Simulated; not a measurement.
# NiC23, LDA +U: a self-consistent calculation at fixed positions

Program: an electronic-structure code (development build), plane waves with its own PAW datasets. The cell is a crystal's, with a point defect. It was generated, and needn't be a real material.

## Input

Lengths are in Å, energies in eV and positions fractional. Keys for the starting density, mixing and convergence are left out.

```yaml
crystal:
  lattice:
    - [0.0, 3.53563388, 3.53563388]
    - [3.53563388, 0.0, 3.53563388]
    - [5.30345082, 5.30345082, 0.0]
  atoms:
    - { symbol: Ni, position: [0.0, 0.0, 0.0], spin: 2.0 }
    - { symbol: C, position: [0.0, 0.0, 0.333333333] }
    - { symbol: C, position: [0.0, 0.0, 0.666666667] }
    - { symbol: C, position: [0.0, 0.5, 0.0] }
    - { symbol: C, position: [0.0, 0.5, 0.333333333] }
    - { symbol: C, position: [0.0, 0.5, 0.666666667] }
    - { symbol: C, position: [0.5, 0.0, 0.0] }
    - { symbol: C, position: [0.5, 0.0, 0.333333333] }
    - { symbol: C, position: [0.5, 0.0, 0.666666667] }
    - { symbol: C, position: [0.5, 0.5, 0.0] }
    - { symbol: C, position: [0.5, 0.5, 0.333333333] }
    - { symbol: C, position: [0.5, 0.5, 0.666666667] }
    - { symbol: C, position: [0.134045285, 0.134045285, 0.089363523] }
    - { symbol: C, position: [0.125, 0.125, 0.416666667] }
    - { symbol: C, position: [0.134045285, 0.134045285, 0.731909431] }
    - { symbol: C, position: [0.134045285, 0.597864146, 0.089363523] }
    - { symbol: C, position: [0.125, 0.625, 0.416666667] }
    - { symbol: C, position: [0.125, 0.625, 0.75] }
    - { symbol: C, position: [0.597864146, 0.134045285, 0.089363523] }
    - { symbol: C, position: [0.625, 0.125, 0.416666667] }
    - { symbol: C, position: [0.625, 0.125, 0.75] }
    - { symbol: C, position: [0.625, 0.625, 0.083333333] }
    - { symbol: C, position: [0.625, 0.625, 0.416666667] }
    - { symbol: C, position: [0.625, 0.625, 0.75] }
kpoints:
  mp_grid: { grid: [5, 5, 3], shift: [0.5, 0.5, 0.5] }
magnetization:
  spin_polarized: true
scf:
  occupations: { method: fermi_dirac }
hamiltonian:
  pseudopotentials: { kind: paw }
  xc: lda
  hubbard:
    projectors: all-electron-ortho-atomic
    sites: [{ species: Ni, l: d, u_eff: 2.86 }]
basis:
  ecutwfc: 420
total_charge: -2
```

## Result

- Free energy: -11318.1927 eV per cell, -471.5914 eV per atom (its zero depends on the PAW datasets)
- Energy extrapolated to zero smearing: -11318.1494 eV per cell
- Valence electrons: 112
- k-points at the start of the run: 24
- Spin: collinear, with every site's spin moment under 0.01 μB

Electrons near each atom are the smooth valence density's integral over a sphere (radii in Å: Ni 1.38, C 1.06). The spheres may overlap, only waves up to 11 Å⁻¹ are summed, and the values aren't ionic charges.

| Atom | Electrons |
|---|---|
| Ni 1 | 21.14 |
| C 2 | 4.88 |
| C 3 | 4.88 |
| C 4 | 4.90 |
| C 5 | 4.87 |
| C 6 | 4.87 |
| C 7 | 4.90 |
| C 8 | 4.87 |
| C 9 | 4.87 |
| C 10 | 4.90 |
| C 11 | 4.81 |
| C 12 | 4.82 |
| C 13 | 5.13 |
| C 14 | 4.87 |
| C 15 | 5.17 |
| C 16 | 5.13 |
| C 17 | 4.84 |
| C 18 | 4.83 |
| C 19 | 5.13 |
| C 20 | 4.84 |
| C 21 | 4.83 |
| C 22 | 4.82 |
| C 23 | 4.83 |
| C 24 | 4.83 |

Eigenvalues of the Hubbard occupation matrices (spin up; spin down):

- Ni 1 3d: 0.81 0.82 0.89 0.95 0.95; 0.81 0.82 0.89 0.95 0.95

Long-wave Fourier components of the smooth valence density, as its integral over the cell times exp(-iG·r), in electrons:

| h k l | d, Å | Re | Im |
|---|---|---|---|
| 0 0 1 | 6.124 | 12.9 | -0.40 |
| 1 1 1 | 4.330 | 12.1 | 0.55 |
| 0 1 0 | 4.083 | 12.1 | -0.89 |
| 0 1 1 | 4.083 | 11.6 | -0.13 |
| 1 0 0 | 4.083 | 12.1 | -0.89 |
| 1 0 1 | 4.083 | 11.6 | -0.13 |
| 1 1 0 | 3.536 | 10.9 | -0.03 |
| 1 1 2 | 3.536 | 11.6 | 0.75 |
| 0 0 2 | 3.062 | 11.2 | -1.01 |
| 0 1 -1 | 2.970 | 11.0 | -0.27 |
| 1 0 -1 | 2.970 | 11.0 | -0.27 |
| 0 1 2 | 2.970 | 10.3 | -0.08 |
| 1 0 2 | 2.970 | 10.3 | -0.08 |
| 1 -1 0 | 2.500 | 10.8 | 0.00 |

This state isn't known to be the ground state.
